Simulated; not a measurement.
# Li2S2H2, PBE: a self-consistent calculation at fixed positions

Program: an electronic-structure code (development build), plane waves with its own PAW datasets. The cell is disordered. It was generated, and needn't be a real material.

## Input

Lengths are in Å, energies in eV and positions fractional. Keys for the starting density, mixing and convergence are left out.

```yaml
crystal:
  lattice:
    - [4.68581, 0.573679, 0.12868]
    - [0.16334, 4.349703, -0.46456]
    - [-0.150941, -0.258474, 5.067266]
  atoms:
    - { symbol: Li, position: [0.31049, 0.976289, 0.621195] }
    - { symbol: Li, position: [0.632543, 0.666638, 0.109331] }
    - { symbol: S, position: [0.029558, 0.097674, 0.131982] }
    - { symbol: S, position: [0.724825, 0.380953, 0.573083] }
    - { symbol: H, position: [0.140041, 0.476598, 0.414113] }
    - { symbol: H, position: [0.194221, 0.64719, 0.908569] }
kpoints:
  mp_grid: { grid: [4, 4, 4], shift: [0.0, 0.5, 0.0] }
magnetization:
  spin_polarized: false
scf:
  occupations: { method: fermi_dirac }
  lower_state_search: "off"
hamiltonian:
  pseudopotentials: { kind: paw }
  xc: pbe
basis:
  ecutwfc: 420
```

## Result

- Free energy: -2244.2747 eV per cell, -374.0458 eV per atom (its zero depends on the PAW datasets)
- Energy extrapolated to zero smearing: -2244.2599 eV per cell
- Valence electrons: 20
- k-points at the start of the run: 32
- Spin: not polarised

Electrons near each atom are the smooth valence density's integral over a sphere (radii in Å: Li 1.40, S 1.32, H 0.66). The spheres may overlap, only waves up to 11 Å⁻¹ are summed, and the values aren't ionic charges.

| Atom | Electrons |
|---|---|
| Li 1 | 2.36 |
| Li 2 | 2.35 |
| S 3 | 5.01 |
| S 4 | 5.03 |
| H 5 | 0.43 |
| H 6 | 0.50 |

Long-wave Fourier components of the smooth valence density, as its integral over the cell times exp(-iG·r), in electrons:

| h k l | d, Å | Re | Im |
|---|---|---|---|
| 0 0 1 | 5.012 | -0.90 | -1.09 |
| 1 0 0 | 4.665 | 2.01 | 1.67 |
| 0 1 0 | 4.270 | 0.13 | -2.31 |
| 0 1 -1 | 3.539 | 1.94 | 3.42 |
| 1 0 1 | 3.443 | 2.33 | -3.24 |
| 1 1 0 | 3.426 | 3.63 | -6.85 |
| 1 0 -1 | 3.387 | 1.59 | 1.23 |
| 0 1 1 | 3.023 | 1.45 | 1.45 |
| 1 1 -1 | 2.993 | 0.49 | 0.17 |
| 1 -1 0 | 2.931 | 0.91 | -1.60 |
| 1 1 1 | 2.688 | -0.44 | 0.22 |
| 1 -1 1 | 2.672 | 6.44 | -0.51 |
| 0 0 2 | 2.506 | 1.70 | -5.51 |
| 1 -1 -1 | 2.409 | 1.02 | 6.02 |

This state isn't known to be the ground state.
